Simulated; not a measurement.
# Ir3Ho, PBE +U: a self-consistent calculation at fixed positions

Program: an electronic-structure code (development build), plane waves with its own PAW datasets. The cell is a known structure type with other elements put in, then strained and with its atoms displaced. It was generated, and needn't be a real material.

## Input

Lengths are in Å, energies in eV and positions fractional. Keys for the starting density, mixing and convergence are left out.

```yaml
crystal:
  lattice:
    - [4.120472, -0.043644, -0.006183]
    - [-0.043644, 4.075154, 0.007909]
    - [-0.006183, 0.007909, 4.078963]
  atoms:
    - { symbol: Ir, position: [0.006054, 0.50251, 0.471893], spin: 1.0 }
    - { symbol: Ir, position: [0.503137, 0.995083, 0.446965], spin: -1.0 }
    - { symbol: Ir, position: [0.462511, 0.520239, 0.953707], spin: 1.0 }
    - { symbol: Ho, position: [0.010155, 0.991272, 0.006961], spin: -4.0 }
kpoints:
  mp_grid: { grid: [5, 5, 5], shift: [0.5, 0.0, 0.5] }
magnetization:
  spin_polarized: true
scf:
  occupations: { method: fermi_dirac }
hamiltonian:
  pseudopotentials: { kind: paw }
  xc: pbe
  hubbard:
    projectors: all-electron-ortho-atomic
    sites:
      - { species: Ho, l: f, u_eff: 6.62 }
      - { species: Ir, l: d, u_eff: 1.7 }
basis:
  ecutwfc: 420
```

## Result

- Free energy: -47121.6957 eV per cell, -11780.4239 eV per atom (its zero depends on the PAW datasets)
- Energy extrapolated to zero smearing: -47121.6416 eV per cell
- Valence electrons: 72
- k-points at the start of the run: 63
- Spin: collinear
- Total spin moment of the cell: about -4.0 μB

Electrons near each atom are the smooth valence density's integral over a sphere (radii in Å: Ir 1.40, Ho 1.40). The spheres may overlap, only waves up to 11 Å⁻¹ are summed, and the values aren't ionic charges. The spin moments are the program's own, from other spheres that don't overlap.

| Atom | Electrons | Spin moment, μB |
|---|---|---|
| Ir 1 | 15.97 | 0.02 |
| Ir 2 | 15.98 | 0.02 |
| Ir 3 | 15.98 | 0.02 |
| Ho 4 | 19.18 | -4.00 |

Long-wave Fourier components of the smooth valence density, as its integral over the cell times exp(-iG·r), in electrons:

| h k l | d, Å | Re | Im |
|---|---|---|---|
| 1 0 0 | 4.120 | 3.79 | -4.24 |
| 0 0 1 | 4.079 | 3.82 | -3.46 |
| 0 1 0 | 4.074 | 3.56 | 3.08 |
| 1 -1 0 | 2.928 | 2.76 | 2.60 |
| 1 0 -1 | 2.903 | 3.12 | -1.02 |
| 1 0 1 | 2.894 | 4.33 | -4.63 |
| 0 1 1 | 2.888 | 4.11 | -3.31 |
| 0 1 -1 | 2.877 | 4.50 | 6.21 |
| 1 1 0 | 2.867 | 3.43 | 1.32 |
| 1 -1 -1 | 2.384 | 33.0 | -4.61 |
| 1 -1 1 | 2.373 | 31.4 | 6.04 |
| 1 1 1 | 2.346 | 32.0 | 5.70 |
| 1 1 -1 | 2.345 | 32.3 | -4.98 |
| 2 0 0 | 2.060 | 26.8 | 0.79 |

This state isn't known to be the ground state. An open f shell has many self-consistent states, and a run often ends in a higher one.
